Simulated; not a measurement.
# Ag3BS3, r2SCAN with spin-orbit coupling: a self-consistent calculation at fixed positions

Program: an electronic-structure code (development build), plane waves with its own PAW datasets. The cell is a known structure type with other elements put in, then strained and with its atoms displaced. It was generated, and needn't be a real material.

## Input

Lengths are in Å, energies in eV and positions fractional. Keys for the starting density, mixing and convergence are left out.

```yaml
crystal:
  lattice:
    - [5.618894, 3.203309, 1.286758]
    - [-5.67493, 3.302724, 1.280796]
    - [0.058078, -6.497566, 1.262364]
  atoms:
    - { symbol: Ag, position: [0.533233, 0.51971, 0.027142] }
    - { symbol: Ag, position: [0.982314, 0.470606, 0.478342] }
    - { symbol: Ag, position: [0.507258, 0.001959, 0.518375] }
    - { symbol: B, position: [0.966278, 0.965104, 0.978016] }
    - { symbol: S, position: [0.848128, 0.117059, 0.982529] }
    - { symbol: S, position: [0.99027, 0.847653, 0.123423] }
    - { symbol: S, position: [0.145095, 0.998666, 0.875649] }
kpoints:
  mp_grid: { grid: [5, 5, 5], shift: [0.5, 0.0, 0.5] }
magnetization:
  noncollinear: true
  spin_orbit: true
scf:
  occupations: { method: cold, width: 0.1622 }
hamiltonian:
  pseudopotentials: { kind: paw_fr }
  xc: r2scan
basis:
  ecutwfc: 500
```

## Result

- Free energy: -25658.3533 eV per cell, -3665.4790 eV per atom (its zero depends on the PAW datasets)
- Energy extrapolated to zero smearing: -25658.3533 eV per cell
- Valence electrons: 78
- k-points at the start of the run: 63
- Spin: spinor wavefunctions, with every site's spin moment under 0.01 μB

Electrons near each atom are the smooth valence density's integral over a sphere (radii in Å: Ag 1.40, B 1.15, S 1.32). The spheres may overlap, only waves up to 11 Å⁻¹ are summed, and the values aren't ionic charges.

| Atom | Electrons |
|---|---|
| Ag 1 | 18.02 |
| Ag 2 | 18.00 |
| Ag 3 | 18.03 |
| B 4 | 4.94 |
| S 5 | 6.01 |
| S 6 | 6.03 |
| S 7 | 5.85 |

Long-wave Fourier components of the smooth valence density, as its integral over the cell times exp(-iG·r), in electrons:

| h k l | d, Å | Re | Im |
|---|---|---|---|
| 0 1 -1 | 5.677 | -8.36 | -3.73 |
| 1 -1 0 | 5.646 | -8.96 | -2.46 |
| 1 0 -1 | 5.591 | -8.56 | 4.77 |
| 0 1 0 | 3.571 | -4.19 | -0.11 |
| 1 0 0 | 3.566 | -4.73 | 5.79 |
| 0 0 1 | 3.559 | -4.17 | -2.05 |
| 1 -2 1 | 3.283 | -14.0 | 1.21 |
| 1 1 -2 | 3.250 | -13.6 | -2.52 |
| 2 -1 -1 | 3.233 | -13.8 | -0.01 |
| 1 -1 1 | 3.021 | 40.7 | -4.56 |
| 1 1 -1 | 3.018 | 40.9 | 1.32 |
| 1 -1 -1 | 3.001 | 41.2 | -1.01 |
| 0 2 -2 | 2.838 | 34.9 | -0.53 |
| 2 -2 0 | 2.823 | 33.8 | -9.85 |

This state isn't known to be the ground state.
